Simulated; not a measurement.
# CH4, PBE: a self-consistent calculation at fixed positions

Program: an electronic-structure code (development build), plane waves with its own PAW datasets. The system is an isolated atom, molecule or cluster in a periodic box.

## Input

Lengths are in Å, energies in eV and positions fractional. Keys for the starting density, mixing and convergence are left out.

```yaml
crystal:
  lattice:
    - [9.098305, 0.0, 0.0]
    - [0.0, 8.775106, 0.0]
    - [0.0, 0.0, 9.073117]
  atoms:
    - { symbol: C, position: [0.492760326, 0.502460911, 0.509795367] }
    - { symbol: H, position: [0.405688313, 0.42063038, 0.554888049] }
    - { symbol: H, position: [0.594311687, 0.430484816, 0.458504502] }
    - { symbol: H, position: [0.52445634, 0.57936962, 0.593185445] }
    - { symbol: H, position: [0.439109907, 0.556165752, 0.406814555] }
kpoints:
  mp_grid: { grid: [1, 1, 1], shift: [0.0, 0.0, 0.0] }
magnetization:
  spin_polarized: false
scf:
  occupations: { method: fermi_dirac, width: 0.0249 }
  lower_state_search: "off"
hamiltonian:
  pseudopotentials: { kind: paw }
  xc: pbe
basis:
  ecutwfc: 420
```

## Result

- Free energy: -315.3706 eV per cell, -63.0741 eV per atom (its zero depends on the PAW datasets)
- Energy extrapolated to zero smearing: -315.3706 eV per cell
- Valence electrons: 8
- k-points at the start of the run: 1
- Spin: not polarised

Electrons near each atom are the smooth valence density's integral over a sphere (radii in Å: C 1.06, H 0.66). The spheres may overlap, only waves up to 11 Å⁻¹ are summed, and the values aren't ionic charges.

| Atom | Electrons |
|---|---|
| C 1 | 4.39 |
| H 2 | 0.81 |
| H 3 | 0.74 |
| H 4 | 0.91 |
| H 5 | 0.80 |

Long-wave Fourier components of the smooth valence density, as its integral over the cell times exp(-iG·r), in electrons:

| h k l | d, Å | Re | Im |
|---|---|---|---|
| 1 0 0 | 9.098 | -7.18 | -0.38 |
| 0 0 1 | 9.073 | -7.18 | 0.31 |
| 0 1 0 | 8.775 | -7.17 | -0.02 |
| 1 0 1 | 6.425 | 6.50 | 0.01 |
| 1 0 -1 | 6.425 | 6.41 | 0.62 |
| 1 1 0 | 6.316 | 6.49 | 0.26 |
| 1 -1 0 | 6.316 | 6.43 | 0.42 |
| 0 1 1 | 6.308 | 6.45 | -0.17 |
| 0 1 -1 | 6.308 | 6.47 | 0.34 |
| 1 1 1 | 5.184 | -5.86 | -0.22 |
| 1 1 -1 | 5.184 | -5.84 | -0.34 |
| 1 -1 1 | 5.184 | -5.85 | 0.16 |
| 1 -1 -1 | 5.184 | -5.74 | -0.74 |
| 2 0 0 | 4.549 | 5.21 | 0.60 |

This state isn't known to be the ground state.
